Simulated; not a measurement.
# Fe5Y, r2SCAN: a self-consistent calculation at fixed positions

Program: an electronic-structure code (development build), plane waves with its own PAW datasets. The cell is a slab in vacuum. It was generated, and needn't be a real material.

## Input

Lengths are in Å, energies in eV and positions fractional. Keys for the starting density, mixing and convergence are left out.

```yaml
crystal:
  lattice:
    - [4.060136, 0.0, 0.0]
    - [0.007614, 4.886594, 0.0]
    - [0.0, 0.0, 12.211508]
  atoms:
    - { symbol: Fe, position: [0.529752, 0.323119, 0.141811], spin: 4.0 }
    - { symbol: Fe, position: [0.523679, 0.841208, 0.11106], spin: 4.0 }
    - { symbol: Fe, position: [0.506008, 0.06924, 0.299409], spin: 4.0 }
    - { symbol: "Y", position: [0.982704, 0.602165, 0.3105] }
    - { symbol: Fe, position: [0.964525, 0.577977, 0.06907], spin: 4.0 }
    - { symbol: Fe, position: [0.016745, 0.095644, 0.16861], spin: 4.0 }
kpoints:
  mp_grid: { grid: [5, 4, 1], shift: [0.0, 0.0, 0.0] }
magnetization:
  spin_polarized: true
scf:
  occupations: { method: fermi_dirac, width: 0.0106 }
hamiltonian:
  pseudopotentials: { kind: paw }
  xc: r2scan
basis:
  ecutwfc: 500
```

## Result

- Free energy: -26283.8914 eV per cell, -4380.6486 eV per atom (its zero depends on the PAW datasets)
- Energy extrapolated to zero smearing: -26283.8906 eV per cell
- Valence electrons: 91
- k-points at the start of the run: 11
- Spin: collinear
- Total spin moment of the cell: about 14.1 μB

Electrons near each atom are the smooth valence density's integral over a sphere (radii in Å: Fe 1.40, Y 1.40). The spheres may overlap, only waves up to 11 Å⁻¹ are summed, and the values aren't ionic charges. The spin moments are the program's own, from other spheres that don't overlap.

| Atom | Electrons | Spin moment, μB |
|---|---|---|
| Fe 1 | 15.97 | 2.66 |
| Fe 2 | 15.72 | 2.86 |
| Fe 3 | 15.44 | 2.94 |
| Y 4 | 8.78 | -0.23 |
| Fe 5 | 15.49 | 2.94 |
| Fe 6 | 15.81 | 2.80 |

Long-wave Fourier components of the smooth valence density, as its integral over the cell times exp(-iG·r), in electrons:

| h k l | d, Å | Re | Im |
|---|---|---|---|
| 0 0 1 | 12.211 | 35.1 | -66.9 |
| 0 0 2 | 6.106 | -17.2 | -37.8 |
| 0 1 0 | 4.887 | 7.06 | -3.40 |
| 0 1 1 | 4.537 | -12.5 | -7.75 |
| 0 1 -1 | 4.537 | 2.34 | 14.1 |
| 0 0 3 | 4.071 | -11.3 | -18.5 |
| 1 0 0 | 4.060 | -6.39 | 7.18 |
| 1 0 1 | 3.853 | 5.75 | 12.1 |
| 1 0 -1 | 3.853 | -2.81 | -3.14 |
| 0 1 2 | 3.815 | -17.6 | 14.9 |
| 0 1 -2 | 3.815 | -14.1 | 11.8 |
| 1 0 2 | 3.381 | 11.6 | 2.44 |
| 1 0 -2 | 3.381 | 2.93 | 0.33 |
| 0 1 3 | 3.128 | 4.60 | 23.1 |

This state isn't known to be the ground state.
